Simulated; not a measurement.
# H2S4N4C4, r2SCAN: a self-consistent calculation at fixed positions

Program: an electronic-structure code (development build), plane waves with its own PAW datasets. The cell is a known structure type with other elements put in, then strained and with its atoms displaced. It was generated, and needn't be a real material.

## Input

Lengths are in Å, energies in eV and positions fractional. Keys for the starting density, mixing and convergence are left out.

```yaml
crystal:
  lattice:
    - [4.484387, 2.970961, -0.01787]
    - [4.501828, -2.996633, -0.018304]
    - [0.396042, -0.001588, -7.638355]
  atoms:
    - { symbol: H, position: [0.912963, 0.097409, 0.753839] }
    - { symbol: H, position: [0.10402, 0.883742, 0.256816] }
    - { symbol: S, position: [0.779579, 0.638955, 0.662554] }
    - { symbol: S, position: [0.358408, 0.226942, 0.827221] }
    - { symbol: S, position: [0.236753, 0.35932, 0.324032] }
    - { symbol: S, position: [0.649217, 0.767296, 0.166608] }
    - { symbol: "N", position: [0.28733, 0.82732, 0.538949] }
    - { symbol: "N", position: [0.164582, 0.724867, 0.951566] }
    - { symbol: "N", position: [0.702036, 0.183129, 0.457877] }
    - { symbol: "N", position: [0.826141, 0.268769, 0.058971] }
    - { symbol: C, position: [0.493576, 0.744003, 0.596085] }
    - { symbol: C, position: [0.258198, 0.518147, 0.905933] }
    - { symbol: C, position: [0.511525, 0.256687, 0.410238] }
    - { symbol: C, position: [0.756304, 0.481653, 0.094806] }
kpoints:
  mp_grid: { grid: [4, 4, 3], shift: [0.0, 0.5, 0.5] }
magnetization:
  spin_polarized: false
scf:
  occupations: { method: fermi_dirac }
  lower_state_search: "off"
hamiltonian:
  pseudopotentials: { kind: paw }
  xc: r2scan
basis:
  ecutwfc: 500
```

## Result

- Free energy: -6183.2737 eV per cell, -441.6624 eV per atom (its zero depends on the PAW datasets)
- Energy extrapolated to zero smearing: -6183.1415 eV per cell
- Valence electrons: 62
- k-points at the start of the run: 24
- Spin: not polarised

Electrons near each atom are the smooth valence density's integral over a sphere (radii in Å: H 0.66, S 1.32, N 1.02, C 1.06). The spheres may overlap, only waves up to 11 Å⁻¹ are summed, and the values aren't ionic charges.

| Atom | Electrons |
|---|---|
| H 1 | 0.31 |
| H 2 | 0.30 |
| S 3 | 5.72 |
| S 4 | 5.57 |
| S 5 | 5.70 |
| S 6 | 5.67 |
| N 7 | 5.35 |
| N 8 | 5.42 |
| N 9 | 5.65 |
| N 10 | 5.40 |
| C 11 | 5.26 |
| C 12 | 5.23 |
| C 13 | 5.68 |
| C 14 | 5.29 |

Long-wave Fourier components of the smooth valence density, as its integral over the cell times exp(-iG·r), in electrons:

| h k l | d, Å | Re | Im |
|---|---|---|---|
| 0 0 1 | 7.637 | -0.32 | -0.41 |
| 0 1 0 | 4.982 | -7.12 | -0.14 |
| 1 0 0 | 4.956 | -7.23 | 0.19 |
| 1 1 0 | 4.486 | 2.01 | 0.69 |
| 0 1 1 | 4.233 | -12.1 | 0.47 |
| 1 0 1 | 4.217 | 13.5 | -0.09 |
| 0 1 -1 | 4.114 | -0.41 | -0.10 |
| 1 0 -1 | 4.100 | 2.10 | -0.05 |
| 1 1 1 | 3.966 | 0.21 | -0.09 |
| 0 0 2 | 3.818 | 8.93 | -0.72 |
| 1 1 -1 | 3.777 | 0.28 | 0.53 |
| 0 1 2 | 3.077 | 11.5 | 0.65 |
| 1 0 2 | 3.071 | 12.5 | -0.24 |
| 1 1 2 | 2.991 | -4.61 | 0.52 |

This state isn't known to be the ground state.
